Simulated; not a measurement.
# SbN, revPBE: a self-consistent calculation at fixed positions

Program: an electronic-structure code (development build), plane waves with its own PAW datasets. The cell is a known structure type with other elements put in, then strained and with its atoms displaced. It was generated, and needn't be a real material.

## Input

Lengths are in Å, energies in eV and positions fractional. Keys for the starting density, mixing and convergence are left out.

```yaml
crystal:
  lattice:
    - [-0.022129, 2.469086, 2.458749]
    - [2.489702, -0.013292, 2.449912]
    - [2.441088, 2.411635, 0.035322]
  atoms:
    - { symbol: Sb, position: [0.081922, 0.90731, 0.020092] }
    - { symbol: "N", position: [0.493228, 0.486467, 0.599812] }
kpoints:
  mp_grid: { grid: [6, 6, 6], shift: [0.0, 0.0, 0.0] }
magnetization:
  spin_polarized: false
scf:
  occupations: { method: fermi_dirac }
  lower_state_search: "off"
hamiltonian:
  pseudopotentials: { kind: paw }
  xc: revpbe
basis:
  ecutwfc: 420
```

## Result

- Free energy: -6874.0293 eV per cell, -3437.0147 eV per atom (its zero depends on the PAW datasets)
- Energy extrapolated to zero smearing: -6874.0269 eV per cell
- Valence electrons: 20
- k-points at the start of the run: 112
- Spin: not polarised

Electrons near each atom are the smooth valence density's integral over a sphere (radii in Å: Sb 1.40, N 1.02). The spheres may overlap, only waves up to 11 Å⁻¹ are summed, and the values aren't ionic charges.

| Atom | Electrons |
|---|---|
| Sb 1 | 13.11 |
| N 2 | 4.76 |

Long-wave Fourier components of the smooth valence density, as its integral over the cell times exp(-iG·r), in electrons:

| h k l | d, Å | Re | Im |
|---|---|---|---|
| 1 0 0 | 2.866 | 4.14 | -4.28 |
| 0 1 0 | 2.852 | 3.83 | 4.34 |
| 1 1 1 | 2.833 | 5.54 | 1.03 |
| 0 0 1 | 2.778 | 5.62 | 0.79 |
| 0 1 1 | 2.476 | 9.13 | 1.71 |
| 1 0 1 | 2.446 | 8.24 | -5.94 |
| 1 1 0 | 2.436 | 10.1 | 0.85 |
| 1 -1 0 | 1.766 | 3.83 | -4.51 |
| 1 2 1 | 1.746 | 5.65 | 1.85 |
| 2 1 1 | 1.742 | 5.50 | -3.34 |
| 1 0 -1 | 1.727 | 5.63 | -0.93 |
| 1 1 2 | 1.715 | 5.34 | -2.18 |
| 0 1 -1 | 1.710 | 4.74 | 4.07 |
| 0 2 1 | 1.503 | 1.13 | 3.82 |

This state isn't known to be the ground state.
